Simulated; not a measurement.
# SNi3, PBE: a self-consistent calculation at fixed positions

Program: an electronic-structure code (development build), plane waves with its own PAW datasets. The system is an isolated atom, molecule or cluster in a periodic box.

## Input

Lengths are in Å, energies in eV and positions fractional. Keys for the starting density, mixing and convergence are left out.

```yaml
crystal:
  lattice:
    - [9.538538, 0.0, 0.0]
    - [0.0, 9.764949, 0.0]
    - [0.0, 0.0, 11.297561]
  atoms:
    - { symbol: S, position: [0.402295796, 0.519883031, 0.527788102] }
    - { symbol: Ni, position: [0.48211783, 0.607031878, 0.339658588], spin: 2 }
    - { symbol: Ni, position: [0.590740163, 0.537615017, 0.660341412], spin: 2 }
    - { symbol: Ni, position: [0.597704204, 0.392968122, 0.456346732], spin: 2 }
kpoints:
  mp_grid: { grid: [1, 1, 1], shift: [0.0, 0.0, 0.0] }
magnetization:
  spin_polarized: true
scf:
  occupations: { method: cold, width: 0.0232 }
hamiltonian:
  pseudopotentials: { kind: paw }
  xc: pbe
basis:
  ecutwfc: 420
```

## Result

- Free energy: -18412.9386 eV per cell, -4603.2347 eV per atom (its zero depends on the PAW datasets)
- Energy extrapolated to zero smearing: -18412.9386 eV per cell
- Valence electrons: 60
- k-points at the start of the run: 1
- Spin: collinear
- Total spin moment of the cell: about 2.0 μB

Electrons near each atom are the smooth valence density's integral over a sphere (radii in Å: S 1.32, Ni 1.38). The spheres may overlap, only waves up to 11 Å⁻¹ are summed, and the values aren't ionic charges. The spin moments are the program's own, from other spheres that don't overlap.

| Atom | Electrons | Spin moment, μB |
|---|---|---|
| S 1 | 5.12 | 0.02 |
| Ni 2 | 17.00 | 0.68 |
| Ni 3 | 17.04 | 0.62 |
| Ni 4 | 17.04 | 0.75 |

Long-wave Fourier components of the smooth valence density, as its integral over the cell times exp(-iG·r), in electrons:

| h k l | d, Å | Re | Im |
|---|---|---|---|
| 0 0 1 | 11.298 | -41.4 | -3.71 |
| 0 1 0 | 9.765 | -49.8 | 4.74 |
| 1 0 0 | 9.539 | -50.7 | 14.1 |
| 0 1 1 | 7.388 | 36.7 | 1.66 |
| 0 1 -1 | 7.388 | 31.5 | 1.60 |
| 1 0 1 | 7.288 | 28.3 | -5.15 |
| 1 0 -1 | 7.288 | 40.5 | -15.4 |
| 1 1 0 | 6.823 | 47.3 | -17.6 |
| 1 -1 0 | 6.823 | 36.6 | -6.31 |
| 1 1 1 | 5.841 | -31.1 | 2.19 |
| 1 1 -1 | 5.841 | -36.1 | 13.7 |
| 1 -1 1 | 5.841 | -13.3 | 11.2 |
| 1 -1 -1 | 5.841 | -32.3 | 6.08 |
| 0 0 2 | 5.649 | 4.65 | 6.83 |

This state isn't known to be the ground state.
